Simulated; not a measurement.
# H2Ti4O5, PBE +U: a self-consistent calculation at fixed positions

Program: an electronic-structure code (development build), plane waves with its own PAW datasets. The cell is a known structure type with other elements put in, at an estimated volume. It was generated, and needn't be a real material.

## Input

Lengths are in Å, energies in eV and positions fractional. Keys for the starting density, mixing and convergence are left out.

```yaml
crystal:
  lattice:
    - [3.04074786, 0.0, 0.0]
    - [-1.52037393, 2.63336983, 0.0]
    - [0.0, 0.0, 12.33258707]
  atoms:
    - { symbol: H, position: [0.3333, 0.6667, 0.4697] }
    - { symbol: H, position: [0.6667, 0.3333, 0.5303] }
    - { symbol: Ti, position: [0.0, 0.0, 0.6987] }
    - { symbol: Ti, position: [0.0, 0.0, 0.3013] }
    - { symbol: Ti, position: [0.6667, 0.3333, 0.9001] }
    - { symbol: Ti, position: [0.3333, 0.6667, 0.0999] }
    - { symbol: O, position: [0.6667, 0.3333, 0.1998] }
    - { symbol: O, position: [0.3333, 0.6667, 0.8002] }
    - { symbol: O, position: [0.3333, 0.6667, 0.3896] }
    - { symbol: O, position: [0.6667, 0.3333, 0.6104] }
    - { symbol: O, position: [0.0, 0.0, 0.0] }
kpoints:
  mp_grid: { grid: [7, 7, 2], shift: [0.0, 0.0, 0.0] }
magnetization:
  spin_polarized: true
scf:
  occupations: { method: gaussian, width: 0.2831 }
hamiltonian:
  pseudopotentials: { kind: paw }
  xc: pbe
  hubbard:
    projectors: all-electron-ortho-atomic
    sites: [{ species: Ti, l: d, u: 5.85, j: 0.79 }]
basis:
  ecutwfc: 420
```

## Result

- Free energy: -12863.9185 eV per cell, -1169.4471 eV per atom (its zero depends on the PAW datasets)
- Energy extrapolated to zero smearing: -12863.9184 eV per cell
- Valence electrons: 80
- k-points at the start of the run: 50 (the crystal's symmetry wasn't imposed)
- Spin: collinear
- Total spin moment of the cell: about 0.0 μB

Electrons near each atom are the smooth valence density's integral over a sphere (radii in Å: H 0.66, Ti 1.40, O 0.95). The spheres may overlap, only waves up to 11 Å⁻¹ are summed, and the values aren't ionic charges. The spin moments are the program's own, from other spheres that don't overlap.

| Atom | Electrons | Spin moment, μB |
|---|---|---|
| H 1 | 1.01 | 0.01 |
| H 2 | 1.01 | -0.01 |
| Ti 3 | 11.47 | -1.29 |
| Ti 4 | 11.47 | 1.29 |
| Ti 5 | 11.38 | 1.31 |
| Ti 6 | 11.38 | -1.31 |
| O 7 | 5.85 | 0.00 |
| O 8 | 5.85 | 0.00 |
| O 9 | 5.96 | 0.00 |
| O 10 | 5.96 | 0.00 |
| O 11 | 5.85 | 0.00 |

Long-wave Fourier components of the smooth valence density, as its integral over the cell times exp(-iG·r), in electrons:

| h k l | d, Å | Re | Im |
|---|---|---|---|
| 0 0 1 | 12.333 | 10.0 | 0.00 |
| 0 0 2 | 6.166 | -10.1 | 0.00 |
| 0 0 3 | 4.111 | 9.98 | 0.00 |
| 0 0 4 | 3.083 | -8.47 | 0.00 |
| 0 1 0 | 2.633 | 2.15 | 0.04 |
| 1 0 0 | 2.633 | 2.15 | 0.04 |
| 1 -1 0 | 2.633 | 2.11 | 0.00 |
| 0 1 1 | 2.575 | 1.46 | 0.00 |
| 0 1 -1 | 2.575 | -7.67 | 0.06 |
| 1 0 1 | 2.575 | -7.67 | 0.06 |
| 1 0 -1 | 2.575 | 1.46 | 0.00 |
| 1 -1 1 | 2.575 | 1.46 | 0.00 |
| 1 -1 -1 | 2.575 | -7.61 | 0.00 |
| 0 0 5 | 2.466 | -6.21 | 0.00 |

This state isn't known to be the ground state.
